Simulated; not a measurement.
# H2HfTa2Pt4, r2SCAN: a self-consistent calculation at fixed positions

Program: an electronic-structure code (development build), plane waves with its own PAW datasets. The cell is a stack of two films. It was generated, and needn't be a real material.

## Input

Lengths are in Å, energies in eV and positions fractional. Keys for the starting density, mixing and convergence are left out.

```yaml
crystal:
  lattice:
    - [4.065763, -0.005079, -0.00639]
    - [-1.938254, 3.579242, 0.000784]
    - [-0.014693, -0.005852, 9.32074]
  atoms:
    - { symbol: H, position: [0.669705, 0.148064, 0.049508] }
    - { symbol: H, position: [0.953777, 0.869223, 0.151612] }
    - { symbol: Hf, position: [0.315271, 0.539046, 0.092387] }
    - { symbol: Ta, position: [0.355213, 0.014443, 0.430057] }
    - { symbol: Ta, position: [0.901087, 0.007593, 0.775961] }
    - { symbol: Pt, position: [0.012673, 0.296888, 0.414184] }
    - { symbol: Pt, position: [0.318866, 0.706688, 0.783992] }
    - { symbol: Pt, position: [0.566496, 0.315757, 0.777495] }
    - { symbol: Pt, position: [0.70602, 0.674319, 0.413929] }
kpoints:
  mp_grid: { grid: [5, 5, 2], shift: [0.5, 0.0, 0.5] }
magnetization:
  spin_polarized: false
scf:
  occupations: { method: fermi_dirac }
  lower_state_search: "off"
hamiltonian:
  pseudopotentials: { kind: paw }
  xc: r2scan
basis:
  ecutwfc: 500
```

## Result

- Free energy: -85785.4588 eV per cell, -9531.7176 eV per atom (its zero depends on the PAW datasets)
- Energy extrapolated to zero smearing: -85785.3866 eV per cell
- Valence electrons: 126
- k-points at the start of the run: 25
- Spin: not polarised

Electrons near each atom are the smooth valence density's integral over a sphere (radii in Å: H 0.66, Hf 1.40, Ta 1.40, Pt 1.40). The spheres may overlap, only waves up to 11 Å⁻¹ are summed, and the values aren't ionic charges.

| Atom | Electrons |
|---|---|
| H 1 | 0.60 |
| H 2 | 0.58 |
| Hf 3 | 23.50 |
| Ta 4 | 12.41 |
| Ta 5 | 12.64 |
| Pt 6 | 18.31 |
| Pt 7 | 18.58 |
| Pt 8 | 18.40 |
| Pt 9 | 18.22 |

Long-wave Fourier components of the smooth valence density, as its integral over the cell times exp(-iG·r), in electrons:

| h k l | d, Å | Re | Im |
|---|---|---|---|
| 0 0 1 | 9.321 | -9.48 | 8.03 |
| 0 0 2 | 4.660 | -7.17 | 25.9 |
| 0 1 0 | 3.577 | -19.6 | 3.25 |
| 1 0 0 | 3.573 | -13.3 | -13.4 |
| 1 -1 0 | 3.496 | 4.88 | 21.9 |
| 0 1 -1 | 3.341 | -15.4 | -4.79 |
| 1 0 -1 | 3.340 | -7.01 | -9.23 |
| 0 1 1 | 3.338 | -11.5 | 15.4 |
| 1 0 1 | 3.332 | -15.7 | -26.6 |
| 1 -1 -1 | 3.276 | -14.5 | 21.0 |
| 1 -1 1 | 3.271 | 8.37 | 4.77 |
| 0 0 3 | 3.107 | -19.4 | -72.1 |
| 1 0 -2 | 2.840 | 22.5 | -9.31 |
| 0 1 -2 | 2.839 | -9.46 | -11.0 |

This state isn't known to be the ground state.
